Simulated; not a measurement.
# EuMo6S8, a composed functional: a self-consistent calculation at fixed positions

Program: an electronic-structure code (development build), plane waves with its own PAW datasets. The cell is a crystal's, with a point defect. It was generated, and needn't be a real material.

## Input

Lengths are in Å, energies in eV and positions fractional. Keys for the starting density, mixing and convergence are left out.

```yaml
crystal:
  lattice:
    - [6.483012, -0.083766, 0.012987]
    - [0.051004, 6.389972, -0.043711]
    - [0.146028, 0.084431, 6.558584]
  atoms:
    - { symbol: Eu, position: [0.004019, 0.998464, 0.004095] }
    - { symbol: Mo, position: [0.229638, 0.55931, 0.413076] }
    - { symbol: Mo, position: [0.421051, 0.232888, 0.564354] }
    - { symbol: Mo, position: [0.571684, 0.415219, 0.223348] }
    - { symbol: Mo, position: [0.775929, 0.432136, 0.574843] }
    - { symbol: S, position: [0.56559, 0.762329, 0.430326] }
    - { symbol: Mo, position: [0.436571, 0.586515, 0.765732] }
    - { symbol: Mo, position: [0.129027, 0.383795, 0.741942] }
    - { symbol: S, position: [0.750629, 0.12323, 0.380634] }
    - { symbol: S, position: [0.388778, 0.74239, 0.123848] }
    - { symbol: S, position: [0.883541, 0.604414, 0.261399] }
    - { symbol: S, position: [0.254319, 0.878441, 0.608746] }
    - { symbol: S, position: [0.621136, 0.252783, 0.867687] }
    - { symbol: S, position: [0.243374, 0.246008, 0.248554] }
    - { symbol: S, position: [0.744315, 0.751099, 0.746065] }
kpoints:
  mp_grid: { grid: [3, 3, 3], shift: [0.0, 0.0, 0.5] }
magnetization:
  spin_polarized: false
scf:
  occupations: { method: fermi_dirac, width: 0.012 }
  lower_state_search: "off"
hamiltonian:
  pseudopotentials: { kind: paw }
  xc: { exchange: pbe, correlation: lda }
basis:
  ecutwfc: 420
```

## Result

- Free energy: -46198.6377 eV per cell, -3079.9092 eV per atom (its zero depends on the PAW datasets)
- Energy extrapolated to zero smearing: -46198.6335 eV per cell
- Valence electrons: 149
- k-points at the start of the run: 14
- Spin: not polarised

Electrons near each atom are the smooth valence density's integral over a sphere (radii in Å: Eu 1.40, Mo 1.40, S 1.32). The spheres may overlap, only waves up to 11 Å⁻¹ are summed, and the values aren't ionic charges.

| Atom | Electrons |
|---|---|
| Eu 1 | 14.74 |
| Mo 2 | 13.22 |
| Mo 3 | 13.26 |
| Mo 4 | 13.02 |
| Mo 5 | 13.20 |
| S 6 | 5.56 |
| Mo 7 | 13.25 |
| Mo 8 | 13.10 |
| S 9 | 5.59 |
| S 10 | 5.57 |
| S 11 | 5.63 |
| S 12 | 5.59 |
| S 13 | 5.61 |
| S 14 | 5.74 |
| S 15 | 5.69 |

Long-wave Fourier components of the smooth valence density, as its integral over the cell times exp(-iG·r), in electrons:

| h k l | d, Å | Re | Im |
|---|---|---|---|
| 0 0 1 | 6.559 | -20.9 | 8.67 |
| 1 0 0 | 6.482 | -14.7 | -8.87 |
| 0 1 0 | 6.390 | -32.8 | -12.5 |
| 1 0 1 | 4.667 | 19.5 | 4.29 |
| 0 1 1 | 4.591 | 24.6 | 2.60 |
| 0 1 -1 | 4.562 | 19.6 | 10.6 |
| 1 -1 0 | 4.562 | 15.4 | 0.90 |
| 1 0 -1 | 4.556 | 9.87 | 2.04 |
| 1 1 0 | 4.539 | 19.5 | 4.36 |
| 1 1 1 | 3.770 | 21.6 | -12.0 |
| 1 -1 1 | 3.767 | 9.11 | 5.32 |
| 1 -1 -1 | 3.724 | 25.8 | 2.83 |
| 1 1 -1 | 3.696 | 11.3 | 3.20 |
| 0 0 2 | 3.279 | -6.38 | -5.58 |

This state isn't known to be the ground state.
